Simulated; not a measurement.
# Rh4HoYb, PBE: a self-consistent calculation at fixed positions

Program: an electronic-structure code (development build), plane waves with its own PAW datasets. The cell is a crystal's, with a point defect. It was generated, and needn't be a real material.

## Input

Lengths are in Å, energies in eV and positions fractional. Keys for the starting density, mixing and convergence are left out.

```yaml
crystal:
  lattice:
    - [0.042677, 3.764907, 3.642901]
    - [3.854314, 0.01638, 3.669197]
    - [3.867366, 3.804255, 0.003328]
  atoms:
    - { symbol: Rh, position: [0.594303, 0.569848, 0.664965] }
    - { symbol: Rh, position: [0.129346, 0.619725, 0.519907] }
    - { symbol: Rh, position: [0.629304, 0.66345, 0.070899] }
    - { symbol: Rh, position: [0.643021, 0.104585, 0.593671] }
    - { symbol: Ho, position: [0.010731, 0.009594, 0.943934] }
    - { symbol: Yb, position: [0.204807, 0.267166, 0.227705] }
kpoints:
  mp_grid: { grid: [4, 4, 4], shift: [0.0, 0.0, 0.5] }
magnetization:
  spin_polarized: false
scf:
  occupations: { method: fermi_dirac }
  lower_state_search: "off"
hamiltonian:
  pseudopotentials: { kind: paw }
  xc: pbe
basis:
  ecutwfc: 420
```

## Result

- Free energy: -50726.3060 eV per cell, -8454.3843 eV per atom (its zero depends on the PAW datasets)
- Energy extrapolated to zero smearing: -50725.8421 eV per cell
- Valence electrons: 113
- k-points at the start of the run: 32
- Spin: not polarised

Electrons near each atom are the smooth valence density's integral over a sphere (radii in Å: Rh 1.40, Ho 1.40, Yb 1.40). The spheres may overlap, only waves up to 11 Å⁻¹ are summed, and the values aren't ionic charges.

| Atom | Electrons |
|---|---|
| Rh 1 | 16.36 |
| Rh 2 | 16.38 |
| Rh 3 | 16.41 |
| Rh 4 | 16.41 |
| Ho 5 | 19.08 |
| Yb 6 | 22.19 |

Long-wave Fourier components of the smooth valence density, as its integral over the cell times exp(-iG·r), in electrons:

| h k l | d, Å | Re | Im |
|---|---|---|---|
| 1 1 1 | 4.358 | -1.22 | -0.80 |
| 0 0 1 | 4.353 | -1.01 | 1.35 |
| 0 1 0 | 4.335 | -3.94 | -2.18 |
| 1 0 0 | 4.294 | 2.44 | -1.78 |
| 0 1 1 | 3.839 | 0.44 | 6.19 |
| 1 0 1 | 3.776 | -12.9 | -6.23 |
| 1 1 0 | 3.654 | 0.06 | -2.93 |
| 1 1 2 | 2.712 | 16.9 | 22.7 |
| 1 -1 0 | 2.672 | 26.4 | 9.21 |
| 1 2 1 | 2.658 | 27.0 | 0.78 |
| 1 0 -1 | 2.636 | 27.5 | 7.79 |
| 0 1 -1 | 2.634 | 23.9 | -2.99 |
| 2 1 1 | 2.618 | 27.2 | 1.71 |
| 1 2 2 | 2.314 | 29.5 | -21.7 |

This state isn't known to be the ground state.
